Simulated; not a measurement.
# Sm3Pd3Hg3, PBE: a self-consistent calculation at fixed positions

Program: an electronic-structure code (development build), plane waves with its own PAW datasets. The cell is strained, with displaced atoms. It was generated, and needn't be a real material.

## Input

Lengths are in Å, energies in eV and positions fractional. Keys for the starting density, mixing and convergence are left out.

```yaml
crystal:
  lattice:
    - [3.799685, 6.705649, -0.058889]
    - [-4.204721, 6.939496, -0.144699]
    - [0.042899, -0.058763, 3.742284]
  atoms:
    - { symbol: Sm, position: [0.59272, 0.385526, 0.518596] }
    - { symbol: Sm, position: [0.388787, 0.005094, 0.51902] }
    - { symbol: Sm, position: [0.991969, 0.591634, 0.530247] }
    - { symbol: Pd, position: [0.964536, 0.024123, 0.554231] }
    - { symbol: Pd, position: [0.347004, 0.329734, 0.087659] }
    - { symbol: Pd, position: [0.710965, 0.622782, 0.955247] }
    - { symbol: Hg, position: [0.223984, 0.746921, 0.00306] }
    - { symbol: Hg, position: [0.712549, 0.996091, 0.942085] }
    - { symbol: Hg, position: [0.993967, 0.244943, 0.034446] }
kpoints:
  mp_grid: { grid: [3, 3, 5], shift: [0.5, 0.0, 0.5] }
magnetization:
  spin_polarized: false
scf:
  occupations: { method: fermi_dirac }
  lower_state_search: "off"
hamiltonian:
  pseudopotentials: { kind: paw }
  xc: pbe
basis:
  ecutwfc: 420
```

## Result

- Free energy: -87083.9062 eV per cell, -9675.9896 eV per atom (its zero depends on the PAW datasets)
- Energy extrapolated to zero smearing: -87082.6753 eV per cell
- Valence electrons: 162
- k-points at the start of the run: 23
- Spin: not polarised

Electrons near each atom are the smooth valence density's integral over a sphere (radii in Å: Sm 1.40, Pd 1.40, Hg 1.40). The spheres may overlap, only waves up to 11 Å⁻¹ are summed, and the values aren't ionic charges.

| Atom | Electrons |
|---|---|
| Sm 1 | 13.76 |
| Sm 2 | 13.68 |
| Sm 3 | 13.77 |
| Pd 4 | 17.42 |
| Pd 5 | 17.34 |
| Pd 6 | 17.33 |
| Hg 7 | 18.62 |
| Hg 8 | 18.75 |
| Hg 9 | 18.74 |

Long-wave Fourier components of the smooth valence density, as its integral over the cell times exp(-iG·r), in electrons:

| h k l | d, Å | Re | Im |
|---|---|---|---|
| 0 1 0 | 7.076 | 6.70 | -7.09 |
| 1 1 0 | 6.811 | 6.09 | 4.70 |
| 1 0 0 | 6.725 | 11.1 | 5.96 |
| 1 2 0 | 4.051 | 8.05 | 5.51 |
| 1 -1 0 | 3.996 | 6.49 | -0.14 |
| 2 1 0 | 3.853 | 16.6 | -17.9 |
| 0 0 1 | 3.740 | 23.3 | 7.43 |
| 0 2 0 | 3.538 | 7.08 | -6.61 |
| 2 2 0 | 3.406 | 2.33 | 2.54 |
| 2 0 0 | 3.362 | -0.61 | 3.46 |
| 0 1 -1 | 3.354 | 3.34 | -5.47 |
| 1 1 -1 | 3.320 | -6.37 | -2.68 |
| 1 0 1 | 3.273 | -16.8 | 3.07 |
| 1 0 -1 | 3.265 | 12.0 | -2.79 |

This state isn't known to be the ground state.
